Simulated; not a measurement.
# Ti2O2, PBE +U: a self-consistent calculation at fixed positions

Program: an electronic-structure code (development build), plane waves with its own PAW datasets. The cell is a known structure type with other elements put in, at an estimated volume. It was generated, and needn't be a real material.

## Input

Lengths are in Å, energies in eV and positions fractional. Keys for the starting density, mixing and convergence are left out.

```yaml
crystal:
  lattice:
    - [4.6299639, 2.31498195, 2.31498195]
    - [2.31498195, 4.6299639, 2.31498195]
    - [2.31498195, 2.31498195, 4.6299639]
  atoms:
    - { symbol: Ti, position: [0.0, 0.0, 0.0], spin: 1.0 }
    - { symbol: Ti, position: [0.5, 0.5, 0.5], spin: 1.0 }
    - { symbol: O, position: [0.25, 0.25, 0.25] }
    - { symbol: O, position: [0.75, 0.75, 0.75] }
kpoints:
  mp_grid: { grid: [6, 6, 6], shift: [0.0, 0.0, 0.0] }
magnetization:
  spin_polarized: true
scf:
  occupations: { method: gaussian, width: 0.0984 }
hamiltonian:
  pseudopotentials: { kind: paw }
  xc: pbe
  hubbard:
    sites: [{ species: Ti, l: d, u_eff: 5.45 }]
    projectors: all-electron-ortho-atomic
basis:
  ecutwfc: 420
```

## Result

- Free energy: -6132.2775 eV per cell, -1533.0694 eV per atom (its zero depends on the PAW datasets)
- Energy extrapolated to zero smearing: -6132.2775 eV per cell
- Valence electrons: 36
- k-points at the start of the run: 112 (the crystal's symmetry wasn't imposed)
- Spin: collinear
- Total spin moment of the cell: about 0.0 μB

Electrons near each atom are the smooth valence density's integral over a sphere (radii in Å: Ti 1.40, O 0.95). The spheres may overlap, only waves up to 11 Å⁻¹ are summed, and the values aren't ionic charges. The spin moments are the program's own, from other spheres that don't overlap.

| Atom | Electrons | Spin moment, μB |
|---|---|---|
| Ti 1 | 10.78 | 1.47 |
| Ti 2 | 10.78 | -1.47 |
| O 3 | 5.71 | 0.00 |
| O 4 | 5.71 | 0.00 |

Long-wave Fourier components of the smooth valence density, as its integral over the cell times exp(-iG·r), in electrons:

| h k l | d, Å | Re | Im |
|---|---|---|---|
| 0 1 1 | 2.673 | 5.16 | 0.00 |
| 2 2 2 | 2.673 | 5.00 | 0.00 |
| 1 0 1 | 2.673 | 5.00 | 0.00 |
| 1 1 0 | 2.673 | 5.00 | 0.00 |
| 2 1 1 | 2.315 | 18.9 | 0.00 |
| 1 1 2 | 2.315 | 19.0 | 0.00 |
| 1 2 1 | 2.315 | 19.0 | 0.00 |
| 1 0 -1 | 1.637 | 11.8 | 0.00 |
| 1 -1 0 | 1.637 | 11.8 | 0.00 |
| 2 3 3 | 1.637 | 11.8 | 0.00 |
| 3 2 3 | 1.637 | 11.3 | 0.00 |
| 3 3 2 | 1.637 | 11.3 | 0.00 |
| 0 1 -1 | 1.637 | 11.3 | 0.00 |
| 1 3 2 | 1.396 | 2.24 | 0.00 |

This state isn't known to be the ground state.
